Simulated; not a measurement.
# VSe6BrP2, a composed functional: a self-consistent calculation at fixed positions

Program: an electronic-structure code (development build), plane waves with its own PAW datasets. The cell is a known structure type with other elements put in, at an estimated volume. It was generated, and needn't be a real material.

## Input

Lengths are in Å, energies in eV and positions fractional. Keys for the starting density, mixing and convergence are left out.

```yaml
crystal:
  lattice:
    - [6.366659, 0.0, 0.0]
    - [3.18333, -5.533256, 0.0]
    - [2.028847, 0.0, -6.711408]
  atoms:
    - { symbol: V, position: [0.327, 0.346, 0.0] }
    - { symbol: Se, position: [0.3872, 0.6594, 0.7402] }
    - { symbol: Se, position: [0.9534, 0.6594, 0.2598] }
    - { symbol: Br, position: [0.668, 0.664, 0.0] }
    - { symbol: Se, position: [0.7231, 0.0476, 0.7484] }
    - { symbol: Se, position: [0.2293, 0.0476, 0.2516] }
    - { symbol: P, position: [0.0511, 0.0, 0.8354] }
    - { symbol: P, position: [0.9489, 0.0, 0.1646] }
    - { symbol: Se, position: [0.5641, 0.3214, 0.2547] }
    - { symbol: Se, position: [0.1145, 0.3214, 0.7453] }
kpoints:
  mp_grid: { grid: [4, 3, 3], shift: [0.0, 0.0, 0.0] }
magnetization:
  spin_polarized: false
scf:
  occupations: { method: fermi_dirac }
  lower_state_search: "off"
hamiltonian:
  pseudopotentials: { kind: paw }
  xc:
    exchange: { pbe: { weight: 1.0, kappa: 0.873, mu: 0.2047 } }
    correlation: pbesol
total_charge: 1
basis:
  ecutwfc: 420
```

## Result

- Free energy: -40026.2604 eV per cell, -4002.6260 eV per atom (its zero depends on the PAW datasets)
- Energy extrapolated to zero smearing: -40026.0944 eV per cell
- Valence electrons: 125
- k-points at the start of the run: 19
- Spin: not polarised

Electrons near each atom are the smooth valence density's integral over a sphere (radii in Å: V 1.40, Se 1.40, Br 1.40, P 1.39). The spheres may overlap, only waves up to 11 Å⁻¹ are summed, and the values aren't ionic charges.

| Atom | Electrons |
|---|---|
| V 1 | 12.00 |
| Se 2 | 15.02 |
| Se 3 | 15.02 |
| Br 4 | 5.95 |
| Se 5 | 14.97 |
| Se 6 | 14.97 |
| P 7 | 5.05 |
| P 8 | 5.05 |
| Se 9 | 14.94 |
| Se 10 | 14.94 |

Long-wave Fourier components of the smooth valence density, as its integral over the cell times exp(-iG·r), in electrons:

| h k l | d, Å | Re | Im |
|---|---|---|---|
| 0 0 1 | 6.711 | 18.5 | 0.00 |
| 0 1 0 | 5.533 | -2.39 | -14.4 |
| 1 0 0 | 5.338 | -1.20 | -14.0 |
| 1 1 0 | 5.338 | -1.20 | 14.0 |
| 1 0 1 | 4.814 | -2.44 | -9.30 |
| 1 1 1 | 4.814 | -2.44 | 9.30 |
| 0 1 1 | 4.269 | -4.13 | -5.10 |
| 0 1 -1 | 4.269 | -4.13 | -5.10 |
| 1 0 -1 | 3.741 | -5.48 | -0.47 |
| 1 1 -1 | 3.741 | -5.48 | 0.47 |
| 0 0 2 | 3.356 | -58.6 | 0.00 |
| 1 0 2 | 3.234 | -7.73 | 3.56 |
| 1 1 2 | 3.234 | -7.73 | -3.56 |
| 1 2 0 | 3.156 | 13.6 | -0.67 |

This state isn't known to be the ground state.
